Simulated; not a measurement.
# Rh3B2Ce, PBE: a self-consistent calculation at fixed positions

Program: an electronic-structure code (development build), plane waves with its own PAW datasets. The cell matches entry 1510971 of the Crystallography Open Database, at 0.970 times its volume per atom.

## Input

Lengths are in Å, energies in eV and positions fractional. Keys for the starting density, mixing and convergence are left out.

```yaml
crystal:
  lattice:
    - [5.41354175, 0.0, 0.0]
    - [-2.70677087, 4.68826177, 0.0]
    - [0.0, 0.0, 3.05866594]
  atoms:
    - { symbol: Rh, position: [0.5, 0.0, 0.5] }
    - { symbol: Rh, position: [0.5, 0.5, 0.5] }
    - { symbol: Rh, position: [0.0, 0.5, 0.5] }
    - { symbol: B, position: [0.3333, 0.6667, 0.0] }
    - { symbol: B, position: [0.6666, 0.3333, 0.0] }
    - { symbol: Ce, position: [0.0, 0.0, 0.0] }
kpoints:
  mp_grid: { grid: [4, 4, 6], shift: [0.0, 0.0, 0.5] }
magnetization:
  spin_polarized: true
scf:
  occupations: { method: fermi_dirac }
hamiltonian:
  pseudopotentials: { kind: paw }
  xc: pbe
basis:
  ecutwfc: 420
```

## Result

- Free energy: -26100.1602 eV per cell, -4350.0267 eV per atom (its zero depends on the PAW datasets)
- Energy extrapolated to zero smearing: -26100.0697 eV per cell
- Valence electrons: 69
- k-points at the start of the run: 21
- Spin: collinear
- Total spin moment of the cell: about 0.7 μB

Electrons near each atom are the smooth valence density's integral over a sphere (radii in Å: Rh 1.40, B 1.15, Ce 1.40). The spheres may overlap, only waves up to 11 Å⁻¹ are summed, and the values aren't ionic charges. The spin moments are the program's own, from other spheres that don't overlap.

| Atom | Electrons | Spin moment, μB |
|---|---|---|
| Rh 1 | 16.72 | -0.01 |
| Rh 2 | 16.72 | -0.01 |
| Rh 3 | 16.72 | -0.01 |
| B 4 | 3.10 | 0.00 |
| B 5 | 3.10 | 0.00 |
| Ce 6 | 9.51 | 0.62 |

Long-wave Fourier components of the smooth valence density, as its integral over the cell times exp(-iG·r), in electrons:

| h k l | d, Å | Re | Im |
|---|---|---|---|
| 1 0 0 | 4.688 | -8.18 | 0.00 |
| 1 -1 0 | 4.688 | -8.18 | 0.00 |
| 0 1 0 | 4.688 | -8.18 | 0.00 |
| 0 0 1 | 3.059 | -25.1 | 0.00 |
| 2 -1 0 | 2.707 | -3.85 | 0.00 |
| 1 -2 0 | 2.707 | -3.85 | 0.00 |
| 1 1 0 | 2.707 | -3.85 | 0.00 |
| 1 0 1 | 2.562 | 11.4 | 0.00 |
| 1 0 -1 | 2.562 | 11.4 | 0.00 |
| 1 -1 1 | 2.562 | 11.4 | 0.00 |
| 1 -1 -1 | 2.562 | 11.4 | 0.00 |
| 0 1 1 | 2.562 | 11.4 | 0.00 |
| 0 1 -1 | 2.562 | 11.4 | 0.00 |
| 2 0 0 | 2.344 | 26.6 | 0.00 |

This state isn't known to be the ground state. An open f shell has many self-consistent states, and a run often ends in a higher one.
